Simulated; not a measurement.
# S6P2Hg2, r2SCAN with spin-orbit coupling: a self-consistent calculation at fixed positions

Program: an electronic-structure code (development build), plane waves with its own PAW datasets. The cell is strained, with displaced atoms. It was generated, and needn't be a real material.

## Input

Lengths are in Å, energies in eV and positions fractional. Keys for the starting density, mixing and convergence are left out.

```yaml
crystal:
  lattice:
    - [6.225034, 0.026746, -0.050214]
    - [-3.013658, 5.446413, -0.021417]
    - [-1.979973, -2.01751, 6.665857]
  atoms:
    - { symbol: S, position: [0.080179, 0.337486, 0.192129] }
    - { symbol: S, position: [0.921022, 0.670214, 0.811053] }
    - { symbol: S, position: [0.299391, 0.264797, 0.73806] }
    - { symbol: S, position: [0.734517, 0.753032, 0.278518] }
    - { symbol: S, position: [0.511765, 0.144494, 0.284556] }
    - { symbol: S, position: [0.484539, 0.849887, 0.717104] }
    - { symbol: P, position: [0.469643, 0.445314, 0.345619] }
    - { symbol: P, position: [0.546489, 0.579519, 0.673436] }
    - { symbol: Hg, position: [0.888219, 0.241538, 0.668668] }
    - { symbol: Hg, position: [0.096867, 0.752304, 0.338926] }
kpoints:
  mp_grid: { grid: [4, 4, 3], shift: [0.0, 0.0, 0.0] }
magnetization:
  noncollinear: true
  spin_orbit: true
scf:
  occupations: { method: fermi_dirac }
hamiltonian:
  pseudopotentials: { kind: paw_fr }
  xc: r2scan
basis:
  ecutwfc: 500
```

## Result

- Free energy: -34558.8987 eV per cell, -3455.8899 eV per atom (its zero depends on the PAW datasets)
- Energy extrapolated to zero smearing: -34558.8987 eV per cell
- Valence electrons: 86
- k-points at the start of the run: 26
- Spin: spinor wavefunctions, with every site's spin moment under 0.01 μB

Electrons near each atom are the smooth valence density's integral over a sphere (radii in Å: S 1.32, P 1.39, Hg 1.40). The spheres may overlap, only waves up to 11 Å⁻¹ are summed, and the values aren't ionic charges.

| Atom | Electrons |
|---|---|
| S 1 | 5.37 |
| S 2 | 5.44 |
| S 3 | 5.49 |
| S 4 | 5.64 |
| S 5 | 5.41 |
| S 6 | 5.57 |
| P 7 | 5.38 |
| P 8 | 5.73 |
| Hg 9 | 18.53 |
| Hg 10 | 18.70 |

Long-wave Fourier components of the smooth valence density, as the integral over the cell of the density times exp(-iG·r), in electrons:

| h k l | d, Å | Re | Im |
|---|---|---|---|
| 0 0 1 | 6.633 | -21.9 | 0.71 |
| 1 -1 0 | 5.326 | -10.1 | -0.79 |
| 0 1 0 | 5.213 | -4.55 | 0.70 |
| 1 0 -1 | 5.063 | 8.18 | 0.84 |
| 1 0 0 | 5.035 | 17.0 | 1.62 |
| 0 1 -1 | 4.860 | -20.9 | -1.22 |
| 1 -1 -1 | 4.385 | 26.2 | 1.15 |
| 1 -1 1 | 3.954 | -12.7 | 0.17 |
| 0 1 1 | 3.610 | 18.2 | -0.75 |
| 1 0 -2 | 3.450 | -17.3 | -2.27 |
| 1 0 1 | 3.423 | -17.1 | -1.74 |
| 0 0 2 | 3.316 | -30.3 | 1.56 |
| 0 1 -2 | 3.273 | 25.3 | 1.44 |
| 1 1 -1 | 3.168 | -30.2 | -2.47 |

This state isn't known to be the ground state.
